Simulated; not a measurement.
# KFeSb2, PBE: a self-consistent calculation at fixed positions

Program: an electronic-structure code (development build), plane waves with its own PAW datasets. The cell is a known structure type with other elements put in, then strained and with its atoms displaced. It was generated, and needn't be a real material.

## Input

Lengths are in Å, energies in eV and positions fractional. Keys for the starting density, mixing and convergence are left out.

```yaml
crystal:
  lattice:
    - [1.029148, -3.714023, 0.016644]
    - [0.06522, 2.036105, -3.494604]
    - [6.237982, 3.772683, -0.12232]
  atoms:
    - { symbol: K, position: [0.016925, 0.00203, 0.99371] }
    - { symbol: Fe, position: [0.489115, 0.502994, 0.504255] }
    - { symbol: Sb, position: [0.229871, 0.756756, 0.630662] }
    - { symbol: Sb, position: [0.724615, 0.253089, 0.307947] }
kpoints:
  mp_grid: { grid: [5, 5, 3], shift: [0.0, 0.5, 0.0] }
magnetization:
  spin_polarized: false
scf:
  occupations: { method: cold, width: 0.0211 }
  lower_state_search: "off"
hamiltonian:
  pseudopotentials: { kind: paw }
  xc: pbe
basis:
  ecutwfc: 420
```

## Result

- Free energy: -18986.3550 eV per cell, -4746.5888 eV per atom (its zero depends on the PAW datasets)
- Energy extrapolated to zero smearing: -18986.3549 eV per cell
- Valence electrons: 55
- k-points at the start of the run: 38
- Spin: not polarised

Electrons near each atom are the smooth valence density's integral over a sphere (radii in Å: K 1.40, Fe 1.40, Sb 1.40). The spheres may overlap, only waves up to 11 Å⁻¹ are summed, and the values aren't ionic charges.

| Atom | Electrons |
|---|---|
| K 1 | 7.94 |
| Fe 2 | 16.18 |
| Sb 3 | 13.41 |
| Sb 4 | 13.22 |

Long-wave Fourier components of the smooth valence density, as its integral over the cell times exp(-iG·r), in electrons:

| h k l | d, Å | Re | Im |
|---|---|---|---|
| 0 0 1 | 6.896 | -21.0 | -2.02 |
| 0 1 0 | 3.476 | -6.58 | 0.11 |
| 0 0 2 | 3.448 | 9.74 | -3.60 |
| 0 1 1 | 3.368 | 1.39 | -3.13 |
| 1 -1 -1 | 3.360 | 3.60 | -2.42 |
| 1 0 0 | 3.330 | -7.06 | -1.40 |
| 1 -1 0 | 3.215 | -1.20 | -2.72 |
| 1 0 -1 | 3.200 | 1.46 | 1.17 |
| 0 1 -1 | 2.894 | 30.3 | -3.50 |
| 1 -1 -2 | 2.857 | 23.0 | -0.89 |
| 1 0 1 | 2.831 | 29.5 | 5.00 |
| 0 1 2 | 2.715 | 7.37 | 6.14 |
| 1 -1 1 | 2.608 | 1.53 | 2.04 |
| 1 0 -2 | 2.607 | 7.61 | -5.48 |

This state isn't known to be the ground state.
